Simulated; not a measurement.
# Zr4Cu2S8, a composed functional: a self-consistent calculation at fixed positions

Program: an electronic-structure code (development build), plane waves with its own PAW datasets. The cell is strained, with displaced atoms. It was generated, and needn't be a real material.

## Input

Lengths are in Å, energies in eV and positions fractional. Keys for the starting density, mixing and convergence are left out.

```yaml
crystal:
  lattice:
    - [0.112421, 5.157139, 5.087404]
    - [5.123531, 0.075838, 5.123987]
    - [5.164549, 5.23474, 0.03482]
  atoms:
    - { symbol: Zr, position: [0.608085, 0.610335, 0.682282] }
    - { symbol: Zr, position: [0.15311, 0.599807, 0.60003] }
    - { symbol: Zr, position: [0.612013, 0.624861, 0.141112] }
    - { symbol: Zr, position: [0.621624, 0.17163, 0.589778] }
    - { symbol: Cu, position: [0.96302, 0.085501, 0.948473] }
    - { symbol: Cu, position: [0.250091, 0.234336, 0.261435] }
    - { symbol: S, position: [0.371725, 0.40464, 0.359449] }
    - { symbol: S, position: [0.328366, 0.907063, 0.900884] }
    - { symbol: S, position: [0.350677, 0.352133, 0.893986] }
    - { symbol: S, position: [0.856116, 0.398496, 0.859376] }
    - { symbol: S, position: [0.877095, 0.37777, 0.394381] }
    - { symbol: S, position: [0.860428, 0.91196, 0.846092] }
    - { symbol: S, position: [0.427702, 0.901032, 0.336127] }
    - { symbol: S, position: [0.866303, 0.848941, 0.401676] }
kpoints:
  mp_grid: { grid: [3, 3, 3], shift: [0.0, 0.5, 0.5] }
magnetization:
  spin_polarized: false
scf:
  occupations: { method: fermi_dirac, width: 0.0485 }
  lower_state_search: "off"
hamiltonian:
  pseudopotentials: { kind: paw }
  xc:
    exchange: { pbe: { weight: 1.0, kappa: 0.473, mu: 0.2056 } }
    correlation: pbe
basis:
  ecutwfc: 420
```

## Result

- Free energy: -37075.9758 eV per cell, -2648.2840 eV per atom (its zero depends on the PAW datasets)
- Energy extrapolated to zero smearing: -37075.9457 eV per cell
- Valence electrons: 134
- k-points at the start of the run: 14
- Spin: not polarised

Electrons near each atom are the smooth valence density's integral over a sphere (radii in Å: Zr 1.40, Cu 1.40, S 1.32). The spheres may overlap, only waves up to 11 Å⁻¹ are summed, and the values aren't ionic charges.

| Atom | Electrons |
|---|---|
| Zr 1 | 10.24 |
| Zr 2 | 10.26 |
| Zr 3 | 10.18 |
| Zr 4 | 10.23 |
| Cu 5 | 19.29 |
| Cu 6 | 19.24 |
| S 7 | 5.81 |
| S 8 | 5.42 |
| S 9 | 5.53 |
| S 10 | 6.28 |
| S 11 | 5.59 |
| S 12 | 5.40 |
| S 13 | 5.64 |
| S 14 | 5.43 |

Long-wave Fourier components of the smooth valence density, as its integral over the cell times exp(-iG·r), in electrons:

| h k l | d, Å | Re | Im |
|---|---|---|---|
| 1 1 1 | 5.987 | 5.62 | 3.02 |
| 0 0 1 | 5.933 | 1.75 | 0.11 |
| 0 1 0 | 5.871 | 0.09 | -17.1 |
| 1 0 0 | 5.814 | 0.77 | -1.76 |
| 1 0 1 | 5.156 | -5.02 | 10.6 |
| 1 1 0 | 5.088 | 1.51 | -6.74 |
| 0 1 1 | 5.086 | 4.79 | -3.65 |
| 1 1 2 | 3.676 | 30.9 | 10.6 |
| 0 1 -1 | 3.623 | 26.0 | -5.23 |
| 1 2 1 | 3.623 | 29.2 | 2.70 |
| 2 1 1 | 3.620 | 30.1 | 5.03 |
| 1 0 -1 | 3.572 | 30.6 | -3.44 |
| 1 -1 0 | 3.568 | 27.6 | 9.55 |
| 2 1 2 | 3.131 | 17.3 | -16.7 |

This state isn't known to be the ground state.
